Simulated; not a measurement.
# O6Cd2TeMg, PBE: a self-consistent calculation at fixed positions

Program: an electronic-structure code (development build), plane waves with its own PAW datasets. The cell is a known structure type with other elements put in, then strained and with its atoms displaced. It was generated, and needn't be a real material.

## Input

Lengths are in Å, energies in eV and positions fractional. Keys for the starting density, mixing and convergence are left out.

```yaml
crystal:
  lattice:
    - [-0.022919, 3.664195, 3.752076]
    - [3.67031, -0.003551, 3.732708]
    - [3.713578, 3.688096, -0.046819]
  atoms:
    - { symbol: O, position: [0.74936, 0.264041, 0.217458] }
    - { symbol: O, position: [0.260892, 0.734086, 0.25301] }
    - { symbol: O, position: [0.246167, 0.746684, 0.708278] }
    - { symbol: O, position: [0.733685, 0.254947, 0.716685] }
    - { symbol: O, position: [0.279755, 0.27155, 0.717796] }
    - { symbol: O, position: [0.729867, 0.731162, 0.261573] }
    - { symbol: Cd, position: [0.250223, 0.257563, 0.272083] }
    - { symbol: Cd, position: [0.732524, 0.760871, 0.749295] }
    - { symbol: Te, position: [0.481132, 0.50183, 0.471214] }
    - { symbol: Mg, position: [0.965836, 0.98827, 0.038025] }
kpoints:
  mp_grid: { grid: [4, 4, 4], shift: [0.0, 0.5, 0.5] }
magnetization:
  spin_polarized: false
scf:
  occupations: { method: fermi_dirac }
  lower_state_search: "off"
hamiltonian:
  pseudopotentials: { kind: paw }
  xc: pbe
basis:
  ecutwfc: 420
```

## Result

- Free energy: -28808.3852 eV per cell, -2880.8385 eV per atom (its zero depends on the PAW datasets)
- Energy extrapolated to zero smearing: -28808.3844 eV per cell
- Valence electrons: 102
- k-points at the start of the run: 32
- Spin: not polarised

Electrons near each atom are the smooth valence density's integral over a sphere (radii in Å: O 0.95, Cd 1.40, Te 1.40, Mg 1.40). The spheres may overlap, only waves up to 11 Å⁻¹ are summed, and the values aren't ionic charges.

| Atom | Electrons |
|---|---|
| O 1 | 5.95 |
| O 2 | 6.15 |
| O 3 | 5.89 |
| O 4 | 5.86 |
| O 5 | 6.05 |
| O 6 | 5.92 |
| Cd 7 | 18.49 |
| Cd 8 | 18.46 |
| Te 9 | 18.14 |
| Mg 10 | 10.89 |

Long-wave Fourier components of the smooth valence density, as its integral over the cell times exp(-iG·r), in electrons:

| h k l | d, Å | Re | Im |
|---|---|---|---|
| 0 0 1 | 4.333 | -8.84 | -4.10 |
| 1 0 0 | 4.296 | -7.83 | 0.34 |
| 0 1 0 | 4.267 | -5.75 | 0.70 |
| 1 1 1 | 4.262 | -3.16 | -3.54 |
| 1 1 0 | 3.765 | -1.57 | 4.22 |
| 0 1 1 | 3.703 | -1.48 | 4.17 |
| 1 0 1 | 3.678 | -1.91 | 5.08 |
| 1 0 -1 | 2.664 | 31.0 | 7.44 |
| 0 1 -1 | 2.641 | 30.7 | -0.34 |
| 2 1 1 | 2.621 | 30.0 | 5.16 |
| 1 2 1 | 2.617 | 30.5 | -0.20 |
| 1 1 2 | 2.616 | 30.5 | -5.65 |
| 1 -1 0 | 2.602 | 30.5 | 4.30 |
| 1 1 -1 | 2.279 | 1.40 | 3.49 |

This state isn't known to be the ground state.
